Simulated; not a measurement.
# P2Co2Nb8, a composed functional: a self-consistent calculation at fixed positions

Program: an electronic-structure code (development build), plane waves with its own PAW datasets. The cell is a known structure type with other elements put in, then strained and with its atoms displaced. It was generated, and needn't be a real material.

## Input

Lengths are in Å, energies in eV and positions fractional. Keys for the starting density, mixing and convergence are left out.

```yaml
crystal:
  lattice:
    - [6.200087, -0.03694, 0.015904]
    - [-0.03694, 6.09601, 0.003003]
    - [0.012987, 0.002452, 5.013408]
  atoms:
    - { symbol: P, position: [0.499072, 0.496195, 0.261686] }
    - { symbol: P, position: [0.504843, 0.495775, 0.749797] }
    - { symbol: Co, position: [0.005233, 0.98895, 0.253588] }
    - { symbol: Co, position: [0.995088, 0.000236, 0.737881] }
    - { symbol: Nb, position: [0.156346, 0.674198, 0.000438] }
    - { symbol: Nb, position: [0.333159, 0.157058, 0.0179] }
    - { symbol: Nb, position: [0.843796, 0.345011, 0.007687] }
    - { symbol: Nb, position: [0.660168, 0.837434, 0.989071] }
    - { symbol: Nb, position: [0.163485, 0.343129, 0.518008] }
    - { symbol: Nb, position: [0.340473, 0.838316, 0.498886] }
    - { symbol: Nb, position: [0.841431, 0.661197, 0.505653] }
    - { symbol: Nb, position: [0.663802, 0.159027, 0.500795] }
kpoints:
  mp_grid: { grid: [3, 3, 4], shift: [0.5, 0.5, 0.5] }
magnetization:
  spin_polarized: false
scf:
  occupations: { method: fermi_dirac }
  lower_state_search: "off"
hamiltonian:
  pseudopotentials: { kind: paw }
  xc: { exchange: { slater: 0.81, pbe: 0.19 }, correlation: pbesol }
basis:
  ecutwfc: 420
```

## Result

- Free energy: -47036.2088 eV per cell, -3919.6841 eV per atom (its zero depends on the PAW datasets)
- Energy extrapolated to zero smearing: -47036.0237 eV per cell
- Valence electrons: 148
- k-points at the start of the run: 18
- Spin: not polarised

Electrons near each atom are the smooth valence density's integral over a sphere (radii in Å: P 1.39, Co 1.39, Nb 1.40). The spheres may overlap, only waves up to 11 Å⁻¹ are summed, and the values aren't ionic charges.

| Atom | Electrons |
|---|---|
| P 1 | 5.12 |
| P 2 | 5.14 |
| Co 3 | 17.27 |
| Co 4 | 17.27 |
| Nb 5 | 11.45 |
| Nb 6 | 11.42 |
| Nb 7 | 11.39 |
| Nb 8 | 11.42 |
| Nb 9 | 11.45 |
| Nb 10 | 11.45 |
| Nb 11 | 11.48 |
| Nb 12 | 11.44 |

Long-wave Fourier components of the smooth valence density, as its integral over the cell times exp(-iG·r), in electrons:

| h k l | d, Å | Re | Im |
|---|---|---|---|
| 1 0 0 | 6.200 | 24.6 | -0.20 |
| 0 1 0 | 6.096 | 24.1 | 2.01 |
| 0 0 1 | 5.013 | -1.80 | 0.50 |
| 1 -1 0 | 4.373 | 14.2 | -1.96 |
| 1 1 0 | 4.321 | 14.1 | 0.34 |
| 1 0 1 | 3.908 | -2.05 | 0.36 |
| 1 0 -1 | 3.889 | 1.02 | -0.78 |
| 0 1 1 | 3.874 | -0.66 | -0.24 |
| 0 1 -1 | 3.870 | -0.67 | 1.18 |
| 1 -1 1 | 3.300 | -4.60 | -0.37 |
| 1 -1 -1 | 3.291 | 2.32 | -1.89 |
| 1 1 1 | 3.280 | -1.87 | -2.37 |
| 1 1 -1 | 3.266 | -1.25 | -0.43 |
| 2 0 0 | 3.100 | 4.99 | -0.07 |

This state isn't known to be the ground state.
